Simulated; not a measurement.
# NbRbO3, a composed functional: a self-consistent calculation at fixed positions

Program: an electronic-structure code (development build), plane waves with its own PAW datasets. The cell is a known structure type with other elements put in, at an estimated volume. It was generated, and needn't be a real material.

## Input

Lengths are in Å, energies in eV and positions fractional. Keys for the starting density, mixing and convergence are left out.

```yaml
crystal:
  lattice:
    - [-2.94456197, 0.0, 2.95644931]
    - [0.0, -4.10491657, 0.0]
    - [2.94456197, 0.0, 2.95644931]
  atoms:
    - { symbol: Nb, position: [0.0, 0.0, 0.0] }
    - { symbol: Rb, position: [0.517, 0.5, 0.517] }
    - { symbol: O, position: [0.021, 0.5, 0.021] }
    - { symbol: O, position: [0.031, 0.0, 0.539] }
    - { symbol: O, position: [0.539, 0.0, 0.031] }
kpoints:
  mp_grid: { grid: [4, 5, 4], shift: [0.0, 0.0, 0.0] }
magnetization:
  spin_polarized: false
scf:
  occupations: { method: fermi_dirac }
  lower_state_search: "off"
hamiltonian:
  pseudopotentials: { kind: paw }
  xc:
    exchange: { pbe: { weight: 1.0, kappa: 0.606, mu: 0.1311 } }
    correlation: pbe
basis:
  ecutwfc: 420
```

## Result

- Free energy: -9388.5800 eV per cell, -1877.7160 eV per atom (its zero depends on the PAW datasets)
- Energy extrapolated to zero smearing: -9388.5800 eV per cell
- Valence electrons: 40
- k-points at the start of the run: 21
- Spin: not polarised

Electrons near each atom are the smooth valence density's integral over a sphere (radii in Å: Nb 1.40, Rb 1.40, O 0.95). The spheres may overlap, only waves up to 11 Å⁻¹ are summed, and the values aren't ionic charges.

| Atom | Electrons |
|---|---|
| Nb 1 | 11.67 |
| Rb 2 | 7.53 |
| O 3 | 5.66 |
| O 4 | 5.66 |
| O 5 | 5.66 |

Long-wave Fourier components of the smooth valence density, as its integral over the cell times exp(-iG·r), in electrons:

| h k l | d, Å | Re | Im |
|---|---|---|---|
| 0 0 1 | 4.173 | 8.15 | 0.23 |
| 1 0 0 | 4.173 | 8.15 | 0.23 |
| 0 1 0 | 4.105 | 8.02 | 0.00 |
| 1 0 1 | 2.956 | 6.75 | 1.85 |
| 1 0 -1 | 2.945 | 6.09 | 0.00 |
| 0 1 1 | 2.926 | 6.08 | 0.41 |
| 0 1 -1 | 2.926 | 6.08 | -0.41 |
| 1 1 0 | 2.926 | 6.08 | 0.41 |
| 1 -1 0 | 2.926 | 6.08 | 0.41 |
| 1 1 1 | 2.399 | -8.14 | 4.83 |
| 1 -1 1 | 2.399 | -8.14 | 4.83 |
| 1 1 -1 | 2.393 | -9.03 | 0.00 |
| 1 -1 -1 | 2.393 | -9.03 | 0.00 |
| 0 0 2 | 2.086 | 14.8 | -4.01 |

This state isn't known to be the ground state.
